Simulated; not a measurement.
# Ti4Li4S8, a composed functional: a self-consistent calculation at fixed positions

Program: an electronic-structure code (development build), plane waves with its own PAW datasets. The cell is a known structure type with other elements put in, then strained and with its atoms displaced. It was generated, and needn't be a real material.

## Input

Lengths are in Å, energies in eV and positions fractional. Keys for the starting density, mixing and convergence are left out.

```yaml
crystal:
  lattice:
    - [3.802506, 5.617873, -0.07601]
    - [-3.004268, 5.463231, -0.027392]
    - [0.060784, 0.181515, 6.160996]
  atoms:
    - { symbol: Ti, position: [0.517881, 0.227824, 0.511393] }
    - { symbol: Ti, position: [0.474699, 0.795444, 0.493391] }
    - { symbol: Li, position: [0.035131, 0.736597, 0.009098] }
    - { symbol: Li, position: [0.932717, 0.303296, 0.968138] }
    - { symbol: Ti, position: [0.927101, 0.814146, 0.525322] }
    - { symbol: Ti, position: [0.063233, 0.192557, 0.501765] }
    - { symbol: S, position: [0.125081, 0.439832, 0.727184] }
    - { symbol: S, position: [0.875652, 0.568182, 0.255198] }
    - { symbol: S, position: [0.674089, 0.867255, 0.803883] }
    - { symbol: S, position: [0.33658, 0.098651, 0.247094] }
    - { symbol: S, position: [0.142195, 0.855884, 0.767689] }
    - { symbol: S, position: [0.860759, 0.128286, 0.251418] }
    - { symbol: S, position: [0.722014, 0.371146, 0.773541] }
    - { symbol: S, position: [0.310632, 0.600878, 0.268849] }
    - { symbol: Li, position: [0.556343, 0.158538, 0.002074] }
    - { symbol: Li, position: [0.442582, 0.8048, 0.003348] }
kpoints:
  mp_grid: { grid: [3, 3, 3], shift: [0.5, 0.0, 0.5] }
magnetization:
  spin_polarized: false
scf:
  occupations: { method: fermi_dirac }
  lower_state_search: "off"
hamiltonian:
  pseudopotentials: { kind: paw }
  xc: { exchange: pbe, correlation: lyp }
basis:
  ecutwfc: 420
```

## Result

- Free energy: -18060.4746 eV per cell, -1128.7797 eV per atom (its zero depends on the PAW datasets)
- Energy extrapolated to zero smearing: -18060.3291 eV per cell
- Valence electrons: 108
- k-points at the start of the run: 14
- Spin: not polarised

Electrons near each atom are the smooth valence density's integral over a sphere (radii in Å: Ti 1.40, Li 1.40, S 1.32). The spheres may overlap, only waves up to 11 Å⁻¹ are summed, and the values aren't ionic charges.

| Atom | Electrons |
|---|---|
| Ti 1 | 10.91 |
| Ti 2 | 11.05 |
| Li 3 | 3.74 |
| Li 4 | 4.13 |
| Ti 5 | 11.39 |
| Ti 6 | 11.45 |
| S 7 | 5.57 |
| S 8 | 5.45 |
| S 9 | 5.62 |
| S 10 | 5.72 |
| S 11 | 5.68 |
| S 12 | 5.60 |
| S 13 | 5.53 |
| S 14 | 5.44 |
| Li 15 | 3.39 |
| Li 16 | 3.32 |

Long-wave Fourier components of the smooth valence density, as its integral over the cell times exp(-iG·r), in electrons:

| h k l | d, Å | Re | Im |
|---|---|---|---|
| 0 0 1 | 6.163 | -29.7 | 1.97 |
| 1 0 0 | 6.039 | 4.12 | 0.96 |
| 0 1 0 | 5.550 | 10.3 | 0.58 |
| 1 1 0 | 5.529 | -2.68 | -0.18 |
| 1 0 1 | 4.340 | -2.92 | 5.10 |
| 1 0 -1 | 4.287 | 4.29 | 0.02 |
| 1 1 1 | 4.158 | -0.63 | -0.34 |
| 0 1 1 | 4.143 | -9.93 | 1.48 |
| 0 1 -1 | 4.106 | -5.36 | 1.80 |
| 1 1 -1 | 4.074 | 4.80 | -0.44 |
| 1 -1 0 | 3.389 | -3.74 | 0.32 |
| 2 1 0 | 3.375 | -3.17 | -0.23 |
| 1 2 0 | 3.117 | -2.05 | -1.57 |
| 0 0 2 | 3.081 | 15.2 | 0.83 |

This state isn't known to be the ground state.
